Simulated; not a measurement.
# O8Tm2As2, r2SCAN: a self-consistent calculation at fixed positions

Program: an electronic-structure code (development build), plane waves with its own PAW datasets. The cell is a known structure type with other elements put in, then strained and with its atoms displaced. It was generated, and needn't be a real material.

## Input

Lengths are in Å, energies in eV and positions fractional. Keys for the starting density, mixing and convergence are left out.

```yaml
crystal:
  lattice:
    - [0.082962, 4.707423, 3.053682]
    - [0.132431, -4.6817, 3.013161]
    - [4.828127, -0.037904, -2.861663]
  atoms:
    - { symbol: O, position: [0.482638, 0.33104, 0.189286] }
    - { symbol: O, position: [0.126232, 0.337127, 0.800063] }
    - { symbol: O, position: [0.680826, 0.851107, 0.205194] }
    - { symbol: O, position: [0.663195, 0.468015, 0.820367] }
    - { symbol: O, position: [0.250668, 0.906593, 0.308305] }
    - { symbol: O, position: [0.627913, 0.950838, 0.697679] }
    - { symbol: O, position: [0.087439, 0.419123, 0.307399] }
    - { symbol: O, position: [0.069895, 0.783234, 0.69113] }
    - { symbol: Tm, position: [0.000797, 0.00486, 0.008975] }
    - { symbol: Tm, position: [0.763857, 0.287455, 0.476742] }
    - { symbol: As, position: [0.52454, 0.504135, 0.007464] }
    - { symbol: As, position: [0.232735, 0.738367, 0.50718] }
kpoints:
  mp_grid: { grid: [4, 4, 4], shift: [0.0, 0.0, 0.5] }
magnetization:
  spin_polarized: false
scf:
  occupations: { method: fermi_dirac, width: 0.1372 }
  lower_state_search: standard
hamiltonian:
  pseudopotentials: { kind: paw }
  xc: r2scan
basis:
  ecutwfc: 500
```

## Result

- Free energy: -40124.8924 eV per cell, -3343.7410 eV per atom (its zero depends on the PAW datasets)
- Energy extrapolated to zero smearing: -40124.3556 eV per cell
- Valence electrons: 124
- k-points at the start of the run: 32
- Spin: not polarised

Electrons near each atom are the smooth valence density's integral over a sphere (radii in Å: O 0.95, Tm 1.40, As 1.40). The spheres may overlap, only waves up to 11 Å⁻¹ are summed, and the values aren't ionic charges.

| Atom | Electrons |
|---|---|
| O 1 | 6.07 |
| O 2 | 5.72 |
| O 3 | 5.88 |
| O 4 | 6.13 |
| O 5 | 5.94 |
| O 6 | 5.73 |
| O 7 | 6.05 |
| O 8 | 6.00 |
| Tm 9 | 21.02 |
| Tm 10 | 21.07 |
| As 11 | 17.95 |
| As 12 | 17.74 |

Long-wave Fourier components of the smooth valence density, as its integral over the cell times exp(-iG·r), in electrons:

| h k l | d, Å | Re | Im |
|---|---|---|---|
| 0 0 1 | 4.926 | 0.12 | -4.00 |
| 1 -1 0 | 4.694 | -0.33 | -3.89 |
| 1 0 0 | 4.639 | 9.05 | 7.05 |
| 0 1 0 | 4.630 | 0.17 | -5.39 |
| 1 0 -1 | 4.440 | 1.52 | -4.77 |
| 0 1 -1 | 4.393 | 10.7 | 2.81 |
| 1 -1 -1 | 3.417 | 59.5 | 1.43 |
| 1 -1 1 | 3.380 | 59.4 | 1.35 |
| 1 1 -1 | 3.028 | 2.28 | 1.47 |
| 0 1 1 | 2.841 | 2.27 | -0.62 |
| 1 0 1 | 2.833 | -2.36 | 2.88 |
| 2 -1 0 | 2.701 | -2.68 | 5.47 |
| 1 0 -2 | 2.698 | 7.55 | 2.36 |
| 1 -2 0 | 2.696 | 4.19 | 2.96 |

This state isn't known to be the ground state.
